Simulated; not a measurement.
# SnF2N2H4, Hartree-Fock: a self-consistent calculation at fixed positions

Program: an electronic-structure code (development build), plane waves with its own PAW datasets. The cell is strained, with displaced atoms. It was generated, and needn't be a real material.

## Input

Lengths are in Å, energies in eV and positions fractional. Keys for the starting density, mixing and convergence are left out.

```yaml
crystal:
  lattice:
    - [4.2e-05, 3.250606, 0.012717]
    - [5.459256, -1.625234, 0.043136]
    - [1.349023, -0.018977, -4.861547]
  atoms:
    - { symbol: Sn, position: [0.005985, 0.001941, 0.998053] }
    - { symbol: F, position: [0.881565, 0.764318, 0.752332] }
    - { symbol: F, position: [0.119703, 0.236933, 0.246484] }
    - { symbol: "N", position: [0.609253, 0.209526, 0.771533] }
    - { symbol: "N", position: [0.395859, 0.78752, 0.22624] }
    - { symbol: H, position: [0.600309, 0.21723, 0.564574] }
    - { symbol: H, position: [0.395523, 0.780897, 0.435104] }
    - { symbol: H, position: [0.700744, 0.399421, 0.775401] }
    - { symbol: H, position: [0.303747, 0.598961, 0.223196] }
kpoints:
  mp_grid: { grid: [4, 2, 3], shift: [0, 0, 0] }
magnetization:
  spin_polarized: false
scf:
  occupations: { method: fermi_dirac }
hamiltonian:
  pseudopotentials: { kind: paw }
  xc: hf
basis:
  ecutwfc: 420
```

## Result

The hybrid ran on the mesh above. Its free energy and density were then corrected to a 6×4×4 mesh, by adding the change that a PBE run showed between the two meshes.

- Free energy: -8383.5757 eV per cell, -931.5084 eV per atom (its zero depends on the PAW datasets)
- Valence electrons: 42
- k-points at the start of the run: 14
- Spin: not polarised

Electrons near each atom are the smooth valence density's integral over a sphere (radii in Å: Sn 1.40, F 0.96, N 1.02, H 0.66). The spheres may overlap, only waves up to 11 Å⁻¹ are summed, and the values aren't ionic charges.

| Atom | Electrons |
|---|---|
| Sn 1 | 12.48 |
| F 2 | 6.85 |
| F 3 | 6.85 |
| N 4 | 5.41 |
| N 5 | 5.40 |
| H 6 | 0.92 |
| H 7 | 0.91 |
| H 8 | 0.91 |
| H 9 | 0.93 |

Long-wave Fourier components of the smooth valence density, as its integral over the cell times exp(-iG·r), in electrons:

| h k l | d, Å | Re | Im |
|---|---|---|---|
| 0 1 0 | 5.274 | 13.5 | -0.11 |
| 0 0 1 | 4.873 | 11.1 | 0.13 |
| 0 1 1 | 4.155 | 6.74 | 0.15 |
| 0 1 -1 | 3.191 | 11.5 | -0.32 |
| 1 0 0 | 3.108 | 9.67 | -0.25 |
| 1 -1 0 | 3.104 | 9.76 | -0.06 |
| 1 -1 -1 | 2.724 | -4.80 | -0.08 |
| 1 0 1 | 2.706 | -4.87 | -0.13 |
| 0 2 0 | 2.637 | -9.22 | -0.21 |
| 0 2 1 | 2.620 | 7.57 | -0.03 |
| 1 0 -1 | 2.542 | 18.6 | -0.48 |
| 1 -1 1 | 2.525 | 18.4 | -0.13 |
| 0 1 2 | 2.468 | 6.19 | 0.10 |
| 0 0 2 | 2.437 | -8.87 | 0.01 |

This state isn't known to be the ground state.
